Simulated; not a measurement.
# S8Si4Tl2, r2SCAN: a self-consistent calculation at fixed positions

Program: an electronic-structure code (development build), plane waves with its own PAW datasets. The cell is a known structure type with other elements put in, at an estimated volume. It was generated, and needn't be a real material.

## Input

Lengths are in Å, energies in eV and positions fractional. Keys for the starting density, mixing and convergence are left out.

```yaml
crystal:
  lattice:
    - [6.743409, 0.0, 0.0]
    - [3.371705, -7.964203, 0.0]
    - [2.188795, 0.0, -5.71363]
  atoms:
    - { symbol: S, position: [0.27856, 0.02848, 0.75774] }
    - { symbol: S, position: [0.30704, 0.97152, 0.25774] }
    - { symbol: Si, position: [0.8687, 0.7326, 0.6278] }
    - { symbol: Si, position: [0.6013, 0.2674, 0.1278] }
    - { symbol: Si, position: [0.4515, 0.0402, 0.9419] }
    - { symbol: Si, position: [0.4917, 0.9598, 0.4419] }
    - { symbol: S, position: [0.42618, 0.27344, 0.9512] }
    - { symbol: S, position: [0.69962, 0.72656, 0.4512] }
    - { symbol: Tl, position: [0.89504, 0.3074, 0.53438] }
    - { symbol: Tl, position: [0.20244, 0.6926, 0.03438] }
    - { symbol: S, position: [0.6853, 0.09604, 0.3305] }
    - { symbol: S, position: [0.78134, 0.90396, 0.8305] }
    - { symbol: S, position: [0.14694, 0.5682, 0.5744] }
    - { symbol: S, position: [0.71514, 0.4318, 0.0744] }
kpoints:
  mp_grid: { grid: [3, 3, 3], shift: [0.0, 0.0, 0.0] }
magnetization:
  spin_polarized: false
scf:
  occupations: { method: gaussian, width: 0.0111 }
  lower_state_search: "off"
hamiltonian:
  pseudopotentials: { kind: paw }
  xc: r2scan
basis:
  ecutwfc: 500
```

## Result

- Free energy: -32716.8483 eV per cell, -2336.9177 eV per atom (its zero depends on the PAW datasets)
- Energy extrapolated to zero smearing: -32716.8476 eV per cell
- Valence electrons: 90
- k-points at the start of the run: 10
- Spin: not polarised

Electrons near each atom are the smooth valence density's integral over a sphere (radii in Å: S 1.32, Si 1.40, Tl 1.40). The spheres may overlap, only waves up to 11 Å⁻¹ are summed, and the values aren't ionic charges.

| Atom | Electrons |
|---|---|
| S 1 | 5.91 |
| S 2 | 5.91 |
| Si 3 | 5.43 |
| Si 4 | 5.43 |
| Si 5 | 5.28 |
| Si 6 | 5.28 |
| S 7 | 5.96 |
| S 8 | 5.96 |
| Tl 9 | 11.16 |
| Tl 10 | 11.16 |
| S 11 | 5.96 |
| S 12 | 5.96 |
| S 13 | 5.65 |
| S 14 | 5.65 |

Long-wave Fourier components of the smooth valence density, as its integral over the cell times exp(-iG·r), in electrons:

| h k l | d, Å | Re | Im |
|---|---|---|---|
| 0 1 0 | 7.964 | 5.24 | 0.00 |
| 1 0 0 | 5.856 | -1.58 | 2.30 |
| 1 1 0 | 5.856 | -1.58 | 2.30 |
| 1 0 1 | 5.006 | -9.70 | -7.02 |
| 1 1 1 | 5.006 | 9.70 | 7.02 |
| 0 1 1 | 4.643 | -0.77 | 4.42 |
| 0 1 -1 | 4.643 | 0.77 | 4.42 |
| 1 2 0 | 4.059 | -20.5 | -5.35 |
| 1 -1 0 | 4.059 | -20.5 | -5.35 |
| 0 2 0 | 3.982 | -6.21 | 0.00 |
| 1 2 1 | 3.741 | 0.72 | 6.01 |
| 1 -1 1 | 3.741 | -0.72 | -6.01 |
| 1 0 -1 | 3.543 | -10.2 | -17.4 |
| 1 1 -1 | 3.543 | 10.2 | 17.4 |

This state isn't known to be the ground state.
